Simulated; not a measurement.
# K2Au8Sn4, PBE: a self-consistent calculation at fixed positions

Program: an electronic-structure code (development build), plane waves with its own PAW datasets. The cell is disordered. It was generated, and needn't be a real material.

## Input

Lengths are in Å, energies in eV and positions fractional. Keys for the starting density, mixing and convergence are left out.

```yaml
crystal:
  lattice:
    - [6.440495, -0.033119, 1.222452]
    - [-1.338818, 7.639988, -1.059643]
    - [-0.637431, -0.493233, 6.847293]
  atoms:
    - { symbol: K, position: [0.188716, 0.552368, 0.766045] }
    - { symbol: K, position: [0.653162, 0.388927, 0.658636] }
    - { symbol: Au, position: [0.792494, 0.189584, 0.998531] }
    - { symbol: Au, position: [0.999608, 0.750743, 0.499022] }
    - { symbol: Au, position: [0.848587, 0.052279, 0.601741] }
    - { symbol: Au, position: [0.247626, 0.066885, 0.439253] }
    - { symbol: Au, position: [0.942215, 0.534882, 0.160515] }
    - { symbol: Au, position: [0.032533, 0.30354, 0.372837] }
    - { symbol: Au, position: [0.654821, 0.741126, 0.958319] }
    - { symbol: Au, position: [0.220169, 0.260544, 0.001009] }
    - { symbol: Sn, position: [0.532793, 0.411865, 0.233124] }
    - { symbol: Sn, position: [0.440585, 0.901895, 0.653891] }
    - { symbol: Sn, position: [0.407762, 0.988291, 0.064415] }
    - { symbol: Sn, position: [0.039951, 0.925447, 0.876257] }
kpoints:
  mp_grid: { grid: [3, 3, 3], shift: [0.5, 0.5, 0.5] }
magnetization:
  spin_polarized: false
scf:
  occupations: { method: fermi_dirac }
  lower_state_search: "off"
hamiltonian:
  pseudopotentials: { kind: paw }
  xc: pbe
basis:
  ecutwfc: 420
```

## Result

- Free energy: -132365.1273 eV per cell, -9454.6520 eV per atom (its zero depends on the PAW datasets)
- Energy extrapolated to zero smearing: -132365.0381 eV per cell
- Valence electrons: 226
- k-points at the start of the run: 14
- Spin: not polarised

Electrons near each atom are the smooth valence density's integral over a sphere (radii in Å: K 1.40, Au 1.40, Sn 1.40). The spheres may overlap, only waves up to 11 Å⁻¹ are summed, and the values aren't ionic charges.

| Atom | Electrons |
|---|---|
| K 1 | 7.96 |
| K 2 | 7.92 |
| Au 3 | 17.93 |
| Au 4 | 17.91 |
| Au 5 | 17.95 |
| Au 6 | 17.93 |
| Au 7 | 17.89 |
| Au 8 | 17.89 |
| Au 9 | 17.80 |
| Au 10 | 17.99 |
| Sn 11 | 12.21 |
| Sn 12 | 12.32 |
| Sn 13 | 12.41 |
| Sn 14 | 12.44 |

Long-wave Fourier components of the smooth valence density, as its integral over the cell times exp(-iG·r), in electrons:

| h k l | d, Å | Re | Im |
|---|---|---|---|
| 0 1 0 | 7.556 | 23.8 | -19.5 |
| 0 0 1 | 6.759 | 12.1 | -2.74 |
| 1 0 0 | 6.414 | 34.5 | 0.84 |
| 0 1 -1 | 5.539 | 11.7 | -35.7 |
| 1 -1 0 | 5.407 | 2.91 | -5.98 |
| 1 0 1 | 4.798 | -29.1 | 5.18 |
| 0 1 1 | 4.652 | -35.6 | 22.1 |
| 1 -1 1 | 4.635 | -14.3 | 17.9 |
| 1 0 -1 | 4.520 | -13.1 | 20.1 |
| 1 1 0 | 4.498 | -16.4 | -19.0 |
| 1 -1 -1 | 3.903 | 20.6 | 9.38 |
| 1 1 -1 | 3.856 | -0.48 | -31.1 |
| 0 2 0 | 3.778 | -1.14 | 3.96 |
| 1 1 1 | 3.642 | -31.7 | 16.1 |

This state isn't known to be the ground state.
